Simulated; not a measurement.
# IrYb, a composed functional: a self-consistent calculation at fixed positions

Program: an electronic-structure code (development build), plane waves with its own PAW datasets. The cell is strained, with displaced atoms. It was generated, and needn't be a real material.

## Input

Lengths are in Å, energies in eV and positions fractional. Keys for the starting density, mixing and convergence are left out.

```yaml
crystal:
  lattice:
    - [3.379139, -0.007207, 0.025488]
    - [-0.007207, 3.446474, 0.005094]
    - [0.025488, 0.005094, 3.423608]
  atoms:
    - { symbol: Ir, position: [0.527897, 0.536011, 0.541885] }
    - { symbol: Yb, position: [0.009442, 0.956551, 0.988294] }
kpoints:
  mp_grid: { grid: [5, 5, 5], shift: [0.5, 0.0, 0.0] }
magnetization:
  spin_polarized: false
scf:
  occupations: { method: fermi_dirac }
  lower_state_search: standard
hamiltonian:
  pseudopotentials: { kind: paw }
  xc: { exchange: r2scan, correlation: pbesol }
basis:
  ecutwfc: 500
```

## Result

- Free energy: -25780.1571 eV per cell, -12890.0786 eV per atom (its zero depends on the PAW datasets)
- Energy extrapolated to zero smearing: -25780.0569 eV per cell
- Valence electrons: 41
- k-points at the start of the run: 63
- Spin: not polarised

Electrons near each atom are the smooth valence density's integral over a sphere (radii in Å: Ir 1.40, Yb 1.40). The spheres may overlap, only waves up to 11 Å⁻¹ are summed, and the values aren't ionic charges.

| Atom | Electrons |
|---|---|
| Ir 1 | 15.98 |
| Yb 2 | 22.23 |

Long-wave Fourier components of the smooth valence density, as its integral over the cell times exp(-iG·r), in electrons:

| h k l | d, Å | Re | Im |
|---|---|---|---|
| 0 1 0 | 3.446 | 6.03 | 7.38 |
| 0 0 1 | 3.423 | 6.74 | 4.27 |
| 1 0 0 | 3.379 | 6.45 | 0.93 |
| 0 1 1 | 2.432 | 20.2 | 1.14 |
| 0 1 -1 | 2.425 | 21.6 | 3.09 |
| 1 0 1 | 2.423 | 21.2 | -3.12 |
| 1 -1 0 | 2.418 | 21.1 | -4.20 |
| 1 1 0 | 2.408 | 20.8 | -0.06 |
| 1 0 -1 | 2.387 | 21.4 | -1.17 |
| 1 -1 1 | 1.983 | 5.93 | -1.84 |
| 1 1 1 | 1.981 | 6.92 | 6.74 |
| 1 -1 -1 | 1.967 | 5.52 | -6.29 |
| 1 1 -1 | 1.958 | 6.11 | 2.36 |
| 0 2 0 | 1.723 | 12.1 | 3.30 |

This state isn't known to be the ground state.
